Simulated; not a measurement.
# Co2La2F6, a composed functional: a self-consistent calculation at fixed positions

Program: an electronic-structure code (development build), plane waves with its own PAW datasets. The cell is a known structure type with other elements put in, at an estimated volume. It was generated, and needn't be a real material.

## Input

Lengths are in Å, energies in eV and positions fractional. Keys for the starting density, mixing and convergence are left out.

```yaml
crystal:
  lattice:
    - [3.17420893, 0.0, 0.0]
    - [1.58710446, -5.26698178, 0.0]
    - [0.0, 0.0, -7.74723208]
  atoms:
    - { symbol: Co, position: [0.0, 0.0, 0.0] }
    - { symbol: Co, position: [0.0, 0.0, 0.5] }
    - { symbol: La, position: [0.254, 0.492, 0.75] }
    - { symbol: La, position: [0.746, 0.508, 0.25] }
    - { symbol: F, position: [0.9276, 0.1448, 0.75] }
    - { symbol: F, position: [0.0724, 0.8552, 0.25] }
    - { symbol: F, position: [0.6273, 0.7454, 0.9424] }
    - { symbol: F, position: [0.3727, 0.2546, 0.4424] }
    - { symbol: F, position: [0.3727, 0.2546, 0.0576] }
    - { symbol: F, position: [0.6273, 0.7454, 0.5576] }
kpoints:
  mp_grid: { grid: [6, 4, 3], shift: [0.0, 0.0, 0.0] }
magnetization:
  spin_polarized: false
scf:
  occupations: { method: fermi_dirac }
  lower_state_search: "off"
hamiltonian:
  pseudopotentials: { kind: paw }
  xc: { exchange: r2scan, correlation: pbesol }
basis:
  ecutwfc: 500
```

## Result

- Free energy: -27693.0213 eV per cell, -2769.3021 eV per atom (its zero depends on the PAW datasets)
- Energy extrapolated to zero smearing: -27692.7683 eV per cell
- Valence electrons: 98
- k-points at the start of the run: 28
- Spin: not polarised

Electrons near each atom are the smooth valence density's integral over a sphere (radii in Å: Co 1.39, La 1.40, F 0.96). The spheres may overlap, only waves up to 11 Å⁻¹ are summed, and the values aren't ionic charges.

| Atom | Electrons |
|---|---|
| Co 1 | 16.61 |
| Co 2 | 16.61 |
| La 3 | 8.36 |
| La 4 | 8.36 |
| F 5 | 6.80 |
| F 6 | 6.80 |
| F 7 | 6.78 |
| F 8 | 6.78 |
| F 9 | 6.78 |
| F 10 | 6.78 |

Long-wave Fourier components of the smooth valence density, as its integral over the cell times exp(-iG·r), in electrons:

| h k l | d, Å | Re | Im |
|---|---|---|---|
| 0 1 0 | 5.267 | 22.5 | 0.00 |
| 0 1 1 | 4.356 | 1.64 | 0.00 |
| 0 1 -1 | 4.356 | -1.64 | 0.00 |
| 0 0 2 | 3.874 | 22.4 | 0.00 |
| 0 1 2 | 3.120 | 27.4 | 0.00 |
| 0 1 -2 | 3.120 | 27.4 | 0.00 |
| 1 0 0 | 3.039 | 19.9 | 0.00 |
| 1 1 0 | 3.039 | 19.9 | 0.00 |
| 1 0 1 | 2.829 | -3.01 | 0.00 |
| 1 0 -1 | 2.829 | 3.01 | 0.00 |
| 1 1 1 | 2.829 | 3.01 | 0.00 |
| 1 1 -1 | 2.829 | -3.01 | 0.00 |
| 0 2 0 | 2.634 | 7.30 | 0.00 |
| 0 2 1 | 2.493 | 9.30 | 0.00 |

This state isn't known to be the ground state.
